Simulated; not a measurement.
# BrCo, a composed functional: a self-consistent calculation at fixed positions

Program: an electronic-structure code (development build), plane waves with its own PAW datasets. The cell is a known structure type with other elements put in, then strained and with its atoms displaced. It was generated, and needn't be a real material.

## Input

Lengths are in Å, energies in eV and positions fractional. Keys for the starting density, mixing and convergence are left out.

```yaml
crystal:
  lattice:
    - [3.64098, -0.022228, 0.001795]
    - [-0.022228, 3.608997, -0.006552]
    - [0.001795, -0.006552, 3.485974]
  atoms:
    - { symbol: Br, position: [0.530799, 0.477127, 0.49785] }
    - { symbol: Co, position: [0.980383, 0.96912, 0.013276] }
kpoints:
  mp_grid: { grid: [5, 5, 5], shift: [0.0, 0.0, 0.0] }
magnetization:
  spin_polarized: false
scf:
  occupations: { method: fermi_dirac }
  lower_state_search: "off"
hamiltonian:
  pseudopotentials: { kind: paw }
  xc: { exchange: r2scan, correlation: pbe }
basis:
  ecutwfc: 500
```

## Result

- Free energy: -7920.3494 eV per cell, -3960.1747 eV per atom (its zero depends on the PAW datasets)
- Energy extrapolated to zero smearing: -7920.2339 eV per cell
- Valence electrons: 24
- k-points at the start of the run: 63
- Spin: not polarised

Electrons near each atom are the smooth valence density's integral over a sphere (radii in Å: Br 1.40, Co 1.39). The spheres may overlap, only waves up to 11 Å⁻¹ are summed, and the values aren't ionic charges.

| Atom | Electrons |
|---|---|
| Br 1 | 6.04 |
| Co 2 | 15.76 |

Long-wave Fourier components of the smooth valence density, as its integral over the cell times exp(-iG·r), in electrons:

| h k l | d, Å | Re | Im |
|---|---|---|---|
| 1 0 0 | 3.641 | 9.77 | 2.44 |
| 0 1 0 | 3.609 | 9.58 | 2.09 |
| 0 0 1 | 3.486 | 9.74 | -1.18 |
| 1 -1 0 | 2.579 | 13.5 | -1.48 |
| 1 1 0 | 2.547 | 12.9 | 3.52 |
| 1 0 1 | 2.519 | 13.3 | 0.13 |
| 1 0 -1 | 2.517 | 13.1 | 1.98 |
| 0 1 -1 | 2.512 | 12.9 | 3.38 |
| 0 1 1 | 2.503 | 13.1 | 1.55 |
| 1 -1 1 | 2.076 | 9.08 | -1.26 |
| 1 -1 -1 | 2.070 | 9.19 | 0.43 |
| 1 1 -1 | 2.059 | 8.32 | 3.94 |
| 1 1 1 | 2.055 | 8.84 | 2.34 |
| 2 0 0 | 1.820 | 9.05 | 2.07 |

A later search on this cell and these settings reached a state 16 meV per atom lower, so the state above isn't the ground state.
